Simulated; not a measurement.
# La6As6, a composed functional: a self-consistent calculation at fixed positions

Program: an electronic-structure code (development build), plane waves with its own PAW datasets. The cell is a slab in vacuum. It was generated, and needn't be a real material.

## Input

Lengths are in Å, energies in eV and positions fractional. Keys for the starting density, mixing and convergence are left out.

```yaml
crystal:
  lattice:
    - [4.279175, 0.0, 0.0]
    - [2.136847, -3.71416, 0.0]
    - [0.0, 0.0, 31.571512]
  atoms:
    - { symbol: La, position: [0.230776, 0.252886, 0.081862] }
    - { symbol: La, position: [0.576515, 0.592011, 0.196981] }
    - { symbol: La, position: [0.923435, 0.910805, 0.306271] }
    - { symbol: La, position: [0.192351, 0.257379, 0.411494] }
    - { symbol: La, position: [0.542805, 0.641146, 0.525525] }
    - { symbol: La, position: [0.883743, 0.927538, 0.644596] }
    - { symbol: As, position: [0.571432, 0.572812, 0.024237] }
    - { symbol: As, position: [0.911844, 0.91602, 0.137071] }
    - { symbol: As, position: [0.266758, 0.207252, 0.252996] }
    - { symbol: As, position: [0.557197, 0.622626, 0.354221] }
    - { symbol: As, position: [0.916748, 0.917109, 0.470532] }
    - { symbol: As, position: [0.242663, 0.267848, 0.574796] }
kpoints:
  mp_grid: { grid: [5, 5, 1], shift: [0.5, 0.5, 0.0] }
magnetization:
  spin_polarized: false
scf:
  occupations: { method: fermi_dirac }
  lower_state_search: "off"
hamiltonian:
  pseudopotentials: { kind: paw }
  xc: { exchange: r2scan, correlation: pbe }
basis:
  ecutwfc: 500
```

## Result

- Free energy: -66784.6311 eV per cell, -5565.3859 eV per atom (its zero depends on the PAW datasets)
- Energy extrapolated to zero smearing: -66784.5113 eV per cell
- Valence electrons: 156
- k-points at the start of the run: 13
- Spin: not polarised

Electrons near each atom are the smooth valence density's integral over a sphere (radii in Å: La 1.40, As 1.40). The spheres may overlap, only waves up to 11 Å⁻¹ are summed, and the values aren't ionic charges.

| Atom | Electrons |
|---|---|
| La 1 | 8.17 |
| La 2 | 8.16 |
| La 3 | 8.26 |
| La 4 | 8.16 |
| La 5 | 8.23 |
| La 6 | 8.04 |
| As 7 | 13.82 |
| As 8 | 14.24 |
| As 9 | 14.33 |
| As 10 | 14.39 |
| As 11 | 14.28 |
| As 12 | 14.22 |

Long-wave Fourier components of the smooth valence density, as its integral over the cell times exp(-iG·r), in electrons:

| h k l | d, Å | Re | Im |
|---|---|---|---|
| 0 0 1 | 31.572 | -30.3 | -57.7 |
| 0 0 2 | 15.786 | 17.1 | -23.5 |
| 0 0 3 | 10.524 | 2.03 | 0.70 |
| 0 0 4 | 7.893 | -0.97 | -18.1 |
| 0 0 5 | 6.314 | 2.89 | -5.25 |
| 0 0 6 | 5.262 | 4.76 | -1.42 |
| 0 0 7 | 4.510 | 4.95 | -6.69 |
| 0 0 8 | 3.946 | 12.3 | -0.83 |
| 0 1 0 | 3.714 | 4.23 | 3.68 |
| 1 0 0 | 3.709 | -0.72 | -2.59 |
| 1 1 0 | 3.707 | -0.63 | -2.82 |
| 0 1 1 | 3.689 | -5.57 | 1.20 |
| 0 1 -1 | 3.689 | -13.9 | 4.57 |
| 1 0 1 | 3.684 | -9.15 | 10.4 |

This state isn't known to be the ground state.
